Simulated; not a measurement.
# TmHg5, PBE +U with spin-orbit coupling: a self-consistent calculation at fixed positions

Program: an electronic-structure code (development build), plane waves with its own PAW datasets. The cell is a known structure type with other elements put in, at an estimated volume. It was generated, and needn't be a real material.

## Input

Lengths are in Å, energies in eV and positions fractional. Keys for the starting density, mixing and convergence are left out.

```yaml
crystal:
  lattice:
    - [3.075386, 5.326723, 0.0]
    - [-3.075386, 5.326723, 0.0]
    - [0.0, 0.0, 4.832428]
  atoms:
    - { symbol: Tm, position: [0.0, 0.0, 0.0] }
    - { symbol: Hg, position: [0.5, 0.5, 0.5] }
    - { symbol: Hg, position: [0.5, 0.0, 0.5] }
    - { symbol: Hg, position: [0.0, 0.5, 0.5] }
    - { symbol: Hg, position: [0.3333, 0.3334, 0.0] }
    - { symbol: Hg, position: [0.6666, 0.6667, 0.0] }
kpoints:
  mp_grid: { grid: [4, 4, 4], shift: [0.0, 0.0, 0.5] }
magnetization:
  noncollinear: true
  spin_orbit: true
scf:
  occupations: { method: fermi_dirac }
hamiltonian:
  pseudopotentials: { kind: paw_fr }
  xc: pbe
  hubbard:
    projectors: all-electron-ortho-atomic
    sites: [{ species: Hg, l: d, u_eff: 2.65 }]
basis:
  ecutwfc: 420
```

## Result

- Free energy: -82197.1882 eV per cell, -13699.5314 eV per atom (its zero depends on the PAW datasets)
- Energy extrapolated to zero smearing: -82196.9879 eV per cell
- Valence electrons: 123
- k-points at the start of the run: 14
- Spin: spinor wavefunctions, with every site's spin moment under 0.01 μB

Electrons near each atom are the smooth valence density's integral over a sphere (radii in Å: Tm 1.40, Hg 1.40). The spheres may overlap, only waves up to 11 Å⁻¹ are summed, and the values aren't ionic charges.

| Atom | Electrons |
|---|---|
| Tm 1 | 20.68 |
| Hg 2 | 18.57 |
| Hg 3 | 18.57 |
| Hg 4 | 18.57 |
| Hg 5 | 18.61 |
| Hg 6 | 18.61 |

Eigenvalues of the Hubbard occupation matrices (spin and orbital together):

- Hg 2 5d: 0.99 0.99 0.99 0.99 0.99 0.99 1.00 1.00 1.00 1.00
- Hg 3 5d: 0.99 0.99 0.99 0.99 0.99 0.99 1.00 1.00 1.00 1.00
- Hg 4 5d: 0.99 0.99 0.99 0.99 0.99 0.99 1.00 1.00 1.00 1.00
- Hg 5 5d: 0.99 0.99 0.99 0.99 0.99 0.99 1.00 1.00 1.00 1.00
- Hg 6 5d: 0.99 0.99 0.99 0.99 0.99 0.99 1.00 1.00 1.00 1.00

Long-wave Fourier components of the smooth valence density, as its integral over the cell times exp(-iG·r), in electrons:

| h k l | d, Å | Re | Im |
|---|---|---|---|
| 0 1 0 | 5.327 | -14.3 | 0.01 |
| 1 0 0 | 5.327 | -14.3 | -0.01 |
| 1 1 0 | 5.327 | -14.3 | 0.00 |
| 0 0 1 | 4.832 | 2.76 | 0.00 |
| 0 1 1 | 3.579 | 17.2 | 0.00 |
| 0 1 -1 | 3.579 | 17.2 | 0.00 |
| 1 0 1 | 3.579 | 17.2 | 0.00 |
| 1 0 -1 | 3.579 | 17.2 | 0.00 |
| 1 1 1 | 3.579 | 17.2 | 0.00 |
| 1 1 -1 | 3.579 | 17.2 | 0.00 |
| 1 -1 0 | 3.075 | 28.6 | 0.02 |
| 1 2 0 | 3.075 | 28.6 | -0.01 |
| 2 1 0 | 3.075 | 28.6 | 0.01 |
| 0 2 0 | 2.663 | 37.1 | 0.01 |

A later search on this cell and these settings reached a state 16 meV per atom lower, so the state above isn't the ground state. An open f shell has many self-consistent states, and a run often ends in a higher one.
